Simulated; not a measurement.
# Se4As4Y4, a composed functional: a self-consistent calculation at fixed positions

Program: an electronic-structure code (development build), plane waves with its own PAW datasets. The cell is a known structure type with other elements put in, at an estimated volume. It was generated, and needn't be a real material.

## Input

Lengths are in Å, energies in eV and positions fractional. Keys for the starting density, mixing and convergence are left out.

```yaml
crystal:
  lattice:
    - [4.045727, 0.0, 0.0]
    - [0.0, 4.046229, 0.0]
    - [0.0, 0.0, 17.688403]
  atoms:
    - { symbol: Se, position: [0.248, 0.7465, 0.18591] }
    - { symbol: Se, position: [0.252, 0.7535, 0.68591] }
    - { symbol: Se, position: [0.752, 0.2535, 0.81409] }
    - { symbol: Se, position: [0.748, 0.2465, 0.31409] }
    - { symbol: As, position: [0.2362, 0.2638, 0.99997] }
    - { symbol: As, position: [0.2638, 0.2362, 0.49997] }
    - { symbol: As, position: [0.7638, 0.7362, 3.0e-05] }
    - { symbol: As, position: [0.7362, 0.7638, 0.50003] }
    - { symbol: "Y", position: [0.2454, 0.7444, 0.35971] }
    - { symbol: "Y", position: [0.2546, 0.7556, 0.85971] }
    - { symbol: "Y", position: [0.7546, 0.2556, 0.64029] }
    - { symbol: "Y", position: [0.7454, 0.2444, 0.14029] }
kpoints:
  mp_grid: { grid: [5, 5, 1], shift: [0.0, 0.0, 0.5] }
magnetization:
  spin_polarized: false
scf:
  occupations: { method: cold, width: 0.0316 }
  lower_state_search: "off"
hamiltonian:
  pseudopotentials: { kind: paw }
  xc: { exchange: r2scan, correlation: pbe }
basis:
  ecutwfc: 500
```

## Result

- Free energy: -56823.7827 eV per cell, -4735.3152 eV per atom (its zero depends on the PAW datasets)
- Energy extrapolated to zero smearing: -56823.7827 eV per cell
- Valence electrons: 168
- k-points at the start of the run: 13
- Spin: not polarised

Electrons near each atom are the smooth valence density's integral over a sphere (radii in Å: Se 1.40, As 1.40, Y 1.40). The spheres may overlap, only waves up to 11 Å⁻¹ are summed, and the values aren't ionic charges.

| Atom | Electrons |
|---|---|
| Se 1 | 15.16 |
| Se 2 | 15.16 |
| Se 3 | 15.16 |
| Se 4 | 15.16 |
| As 5 | 13.92 |
| As 6 | 13.92 |
| As 7 | 13.92 |
| As 8 | 13.92 |
| Y 9 | 8.67 |
| Y 10 | 8.67 |
| Y 11 | 8.67 |
| Y 12 | 8.67 |

Long-wave Fourier components of the smooth valence density, as its integral over the cell times exp(-iG·r), in electrons:

| h k l | d, Å | Re | Im |
|---|---|---|---|
| 0 0 2 | 8.844 | 7.00 | 0.00 |
| 0 0 4 | 4.422 | 19.4 | 0.00 |
| 0 1 1 | 3.944 | -3.90 | 0.00 |
| 0 1 -1 | 3.944 | -3.90 | 0.00 |
| 1 0 1 | 3.944 | 3.82 | 0.00 |
| 1 0 -1 | 3.944 | 3.82 | 0.00 |
| 0 1 2 | 3.679 | 10.8 | 0.00 |
| 0 1 -2 | 3.679 | -10.8 | 0.00 |
| 1 0 2 | 3.679 | -10.7 | 0.00 |
| 1 0 -2 | 3.679 | 10.7 | 0.00 |
| 0 1 3 | 3.336 | -3.48 | 0.00 |
| 0 1 -3 | 3.336 | -3.48 | 0.00 |
| 1 0 3 | 3.336 | 3.77 | 0.00 |
| 1 0 -3 | 3.336 | 3.77 | 0.00 |

This state isn't known to be the ground state.
